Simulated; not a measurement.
# IrLiIn2Sm2Bi2, PBE: a self-consistent calculation at fixed positions

Program: an electronic-structure code (development build), plane waves with its own PAW datasets. The cell is a stack of two films. It was generated, and needn't be a real material.

## Input

Lengths are in Å, energies in eV and positions fractional. Keys for the starting density, mixing and convergence are left out.

```yaml
crystal:
  lattice:
    - [4.589854, -0.026593, 0.046235]
    - [2.317957, -3.995163, 0.00753]
    - [0.119907, 0.04668, 11.988156]
  atoms:
    - { symbol: Ir, position: [0.63504, 0.894124, 0.271132] }
    - { symbol: Li, position: [0.066514, 0.203703, 0.125434] }
    - { symbol: In, position: [0.708549, 0.83637, 0.055171] }
    - { symbol: In, position: [0.373702, 0.533059, 0.204486] }
    - { symbol: Sm, position: [0.950016, 0.959781, 0.451693] }
    - { symbol: Sm, position: [0.287925, 0.304799, 0.751579] }
    - { symbol: Bi, position: [0.586918, 0.71422, 0.596381] }
    - { symbol: Bi, position: [0.933445, 0.993484, 0.920023] }
kpoints:
  mp_grid: { grid: [5, 5, 2], shift: [0.0, 0.0, 0.5] }
magnetization:
  spin_polarized: false
scf:
  occupations: { method: fermi_dirac }
  lower_state_search: "off"
hamiltonian:
  pseudopotentials: { kind: paw }
  xc: pbe
basis:
  ecutwfc: 420
```

## Result

- Free energy: -64608.2355 eV per cell, -8076.0294 eV per atom (its zero depends on the PAW datasets)
- Energy extrapolated to zero smearing: -64607.3864 eV per cell
- Valence electrons: 108
- k-points at the start of the run: 25
- Spin: not polarised

Electrons near each atom are the smooth valence density's integral over a sphere (radii in Å: Ir 1.40, Li 1.40, In 1.40, Sm 1.40, Bi 1.40). The spheres may overlap, only waves up to 11 Å⁻¹ are summed, and the values aren't ionic charges.

| Atom | Electrons |
|---|---|
| Ir 1 | 15.95 |
| Li 2 | 2.90 |
| In 3 | 11.99 |
| In 4 | 11.57 |
| Sm 5 | 13.72 |
| Sm 6 | 13.66 |
| Bi 7 | 13.08 |
| Bi 8 | 13.28 |

Long-wave Fourier components of the smooth valence density, as its integral over the cell times exp(-iG·r), in electrons:

| h k l | d, Å | Re | Im |
|---|---|---|---|
| 0 0 1 | 11.986 | 1.46 | -8.80 |
| 0 0 2 | 5.993 | -6.38 | -5.06 |
| 1 1 0 | 3.996 | -7.74 | 14.5 |
| 0 0 3 | 3.995 | -2.81 | 8.93 |
| 0 1 0 | 3.982 | 21.0 | 18.4 |
| 1 0 0 | 3.956 | -6.84 | 13.1 |
| 1 1 1 | 3.807 | 2.70 | 7.05 |
| 0 1 -1 | 3.788 | -13.6 | 1.28 |
| 1 0 1 | 3.781 | 15.2 | 8.08 |
| 1 1 -1 | 3.776 | -8.24 | 9.31 |
| 0 1 1 | 3.770 | 16.9 | -10.9 |
| 1 0 -1 | 3.733 | -7.71 | -6.76 |
| 1 1 2 | 3.346 | 3.65 | 6.60 |
| 1 0 2 | 3.334 | 20.2 | 38.0 |

This state isn't known to be the ground state.
